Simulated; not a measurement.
# Si4Nd4Ir4, a composed functional: a self-consistent calculation at fixed positions

Program: an electronic-structure code (development build), plane waves with its own PAW datasets. The cell is a known structure type with other elements put in, then strained and with its atoms displaced. It was generated, and needn't be a real material.

## Input

Lengths are in Å, energies in eV and positions fractional. Keys for the starting density, mixing and convergence are left out.

```yaml
crystal:
  lattice:
    - [6.941014, -0.023862, 0.04283]
    - [-0.014161, 4.071487, 0.037187]
    - [0.048782, 0.071369, 7.850314]
  atoms:
    - { symbol: Si, position: [0.738402, 0.236323, 0.38376] }
    - { symbol: Si, position: [0.760796, 0.740971, 0.873617] }
    - { symbol: Si, position: [0.232735, 0.251053, 0.123123] }
    - { symbol: Si, position: [0.279335, 0.723656, 0.619899] }
    - { symbol: Nd, position: [0.987057, 0.23109, 0.670577] }
    - { symbol: Nd, position: [0.529706, 0.797497, 0.169011] }
    - { symbol: Nd, position: [0.464576, 0.283587, 0.820815] }
    - { symbol: Nd, position: [0.019206, 0.770926, 0.339851] }
    - { symbol: Ir, position: [0.374841, 0.269939, 0.436749] }
    - { symbol: Ir, position: [0.156695, 0.759409, 0.943278] }
    - { symbol: Ir, position: [0.862359, 0.224788, 0.078122] }
    - { symbol: Ir, position: [0.634473, 0.729097, 0.567182] }
kpoints:
  mp_grid: { grid: [3, 5, 3], shift: [0.0, 0.5, 0.0] }
magnetization:
  spin_polarized: false
scf:
  occupations: { method: methfessel_paxton, width: 0.041 }
  lower_state_search: "off"
hamiltonian:
  pseudopotentials: { kind: paw }
  xc:
    exchange: { pbe: { weight: 1.0, kappa: 1.143, mu: 0.1267 } }
    correlation: { pbe: { weight: 1.0, beta: 0.059 } }
basis:
  ecutwfc: 420
```

## Result

- Free energy: -78612.7381 eV per cell, -6551.0615 eV per atom (its zero depends on the PAW datasets)
- Energy extrapolated to zero smearing: -78612.7371 eV per cell
- Valence electrons: 140
- k-points at the start of the run: 23
- Spin: not polarised

Electrons near each atom are the smooth valence density's integral over a sphere (radii in Å: Si 1.40, Nd 1.40, Ir 1.40). The spheres may overlap, only waves up to 11 Å⁻¹ are summed, and the values aren't ionic charges.

| Atom | Electrons |
|---|---|
| Si 1 | 3.68 |
| Si 2 | 3.46 |
| Si 3 | 3.61 |
| Si 4 | 3.73 |
| Nd 5 | 11.67 |
| Nd 6 | 11.69 |
| Nd 7 | 11.75 |
| Nd 8 | 11.70 |
| Ir 9 | 16.00 |
| Ir 10 | 15.93 |
| Ir 11 | 15.92 |
| Ir 12 | 16.03 |

Long-wave Fourier components of the smooth valence density, as the integral over the cell of the density times exp(-iG·r), in electrons:

| h k l | d, Å | Re | Im |
|---|---|---|---|
| 0 0 1 | 7.849 | -1.61 | -0.69 |
| 1 0 0 | 6.941 | -2.47 | -1.32 |
| 1 0 1 | 5.232 | 16.6 | -3.58 |
| 1 0 -1 | 5.167 | 11.0 | -0.12 |
| 0 1 0 | 4.071 | 2.22 | -0.10 |
| 0 0 2 | 3.924 | 14.8 | -2.72 |
| 0 1 1 | 3.641 | 8.78 | -3.96 |
| 0 1 -1 | 3.587 | 0.18 | 5.56 |
| 1 -1 0 | 3.522 | 4.87 | 2.50 |
| 1 1 0 | 3.501 | 4.94 | 1.10 |
| 2 0 0 | 3.470 | 15.7 | 0.99 |
| 1 0 2 | 3.435 | 22.6 | -2.89 |
| 1 0 -2 | 3.398 | -23.5 | -1.02 |
| 1 -1 -1 | 3.225 | -26.2 | -1.87 |

This state isn't known to be the ground state. Spin polarisation was switched off, and a magnetic state may lie much lower.
